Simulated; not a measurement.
# SrIrCdSb2, PBE with spin-orbit coupling: a self-consistent calculation at fixed positions

Program: an electronic-structure code (development build), plane waves with its own PAW datasets. The cell is a crystal's, with a point defect. It was generated, and needn't be a real material.

## Input

Lengths are in Å, energies in eV and positions fractional. Keys for the starting density, mixing and convergence are left out.

```yaml
crystal:
  lattice:
    - [2.385517, 4.164355, -0.010689]
    - [-2.343747, 4.140239, -0.00699]
    - [-0.006144, -0.016955, 7.899838]
  atoms:
    - { symbol: Sr, position: [0.977759, 0.039257, 0.002134] }
    - { symbol: Ir, position: [0.310699, 0.377463, 0.602738], spin: 1, spin_axis: [-0.00078, -0.00215, 1.0] }
    - { symbol: Cd, position: [0.651331, 0.683613, 0.366028] }
    - { symbol: Sb, position: [0.325036, 0.35237, 0.284385] }
    - { symbol: Sb, position: [0.732517, 0.583923, 0.733326] }
kpoints:
  mp_grid: { grid: [4, 5, 3], shift: [0.0, 0.5, 0.0] }
magnetization:
  noncollinear: true
  spin_orbit: true
scf:
  occupations: { method: fermi_dirac }
hamiltonian:
  pseudopotentials: { kind: paw_fr }
  xc: pbe
basis:
  ecutwfc: 420
```

## Result

- Free energy: -36743.2417 eV per cell, -7348.6483 eV per atom (its zero depends on the PAW datasets)
- Energy extrapolated to zero smearing: -36743.1914 eV per cell
- Valence electrons: 77
- k-points at the start of the run: 60
- Spin: spinor wavefunctions, with every site's spin moment under 0.01 μB

Electrons near each atom are the smooth valence density's integral over a sphere (radii in Å: Sr 1.40, Ir 1.40, Cd 1.40, Sb 1.40). The spheres may overlap, only waves up to 11 Å⁻¹ are summed, and the values aren't ionic charges.

| Atom | Electrons |
|---|---|
| Sr 1 | 7.98 |
| Ir 2 | 15.77 |
| Cd 3 | 18.74 |
| Sb 4 | 13.29 |
| Sb 5 | 13.11 |

Long-wave Fourier components of the smooth valence density, as its integral over the cell times exp(-iG·r), in electrons:

| h k l | d, Å | Re | Im |
|---|---|---|---|
| 0 0 1 | 7.900 | -20.8 | -4.35 |
| 1 1 0 | 4.152 | -16.1 | -2.75 |
| 1 0 0 | 4.127 | -14.0 | 3.11 |
| 0 1 0 | 4.092 | -25.6 | 0.91 |
| 0 0 2 | 3.950 | -12.7 | 5.71 |
| 1 1 -1 | 3.682 | 13.5 | -4.97 |
| 1 1 1 | 3.669 | 17.7 | 1.63 |
| 1 0 -1 | 3.663 | 19.3 | -5.05 |
| 1 0 1 | 3.653 | 12.6 | 9.57 |
| 0 1 -1 | 3.634 | 16.3 | 0.49 |
| 0 1 1 | 3.632 | 20.3 | -6.14 |
| 1 1 -2 | 2.868 | -3.87 | 8.02 |
| 1 0 -2 | 2.859 | 22.7 | 1.30 |
| 1 1 2 | 2.856 | 25.6 | -0.23 |

This state isn't known to be the ground state.
